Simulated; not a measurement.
# NH, r2SCAN: a self-consistent calculation at fixed positions

Program: an electronic-structure code (development build), plane waves with its own PAW datasets. The system is an isolated atom, molecule or cluster in a periodic box.

## Input

Lengths are in Å, energies in eV and positions fractional. Keys for the starting density, mixing and convergence are left out.

```yaml
crystal:
  lattice:
    - [11.200133, 0.0, 0.0]
    - [0.0, 10.428031, 0.0]
    - [0.0, 0.0, 10.082052]
  atoms:
    - { symbol: "N", position: [0.53850786, 0.508655499, 0.482411834], spin: 2.0 }
    - { symbol: H, position: [0.46149214, 0.491344501, 0.517588166] }
kpoints:
  mp_grid: { grid: [1, 1, 1], shift: [0.0, 0.0, 0.0] }
magnetization:
  spin_polarized: true
scf:
  occupations: { method: fermi_dirac }
hamiltonian:
  pseudopotentials: { kind: paw }
  xc: r2scan
basis:
  ecutwfc: 500
```

## Result

- Free energy: -397.1244 eV per cell, -198.5622 eV per atom (its zero depends on the PAW datasets)
- Energy extrapolated to zero smearing: -397.1244 eV per cell
- Valence electrons: 6
- k-points at the start of the run: 1
- Spin: collinear
- Total spin moment of the cell: about 2.0 μB

Electrons near each atom are the smooth valence density's integral over a sphere (radii in Å: N 1.02, H 0.66). The spheres may overlap, only waves up to 11 Å⁻¹ are summed, and the values aren't ionic charges. The spin moments are the program's own, from other spheres that don't overlap.

| Atom | Electrons | Spin moment, μB |
|---|---|---|
| N 1 | 4.59 | 0.42 |
| H 2 | 1.12 | -0.01 |

Long-wave Fourier components of the smooth valence density, as its integral over the cell times exp(-iG·r), in electrons:

| h k l | d, Å | Re | Im |
|---|---|---|---|
| 1 0 0 | 11.200 | -5.61 | 1.08 |
| 0 1 0 | 10.428 | -5.76 | 0.24 |
| 0 0 1 | 10.082 | -5.72 | -0.49 |
| 1 1 0 | 7.632 | 5.31 | -1.26 |
| 1 -1 0 | 7.632 | 5.48 | -0.81 |
| 1 0 1 | 7.493 | 5.52 | -0.56 |
| 1 0 -1 | 7.493 | 5.18 | -1.48 |
| 0 1 1 | 7.248 | 5.53 | 0.24 |
| 0 1 -1 | 7.248 | 5.46 | -0.70 |
| 1 1 1 | 6.085 | -5.26 | 0.76 |
| 1 1 -1 | 6.085 | -4.87 | 1.62 |
| 1 -1 1 | 6.085 | -5.35 | 0.32 |
| 1 -1 -1 | 6.085 | -5.10 | 1.21 |
| 2 0 0 | 5.600 | 4.59 | -1.86 |

This state isn't known to be the ground state.
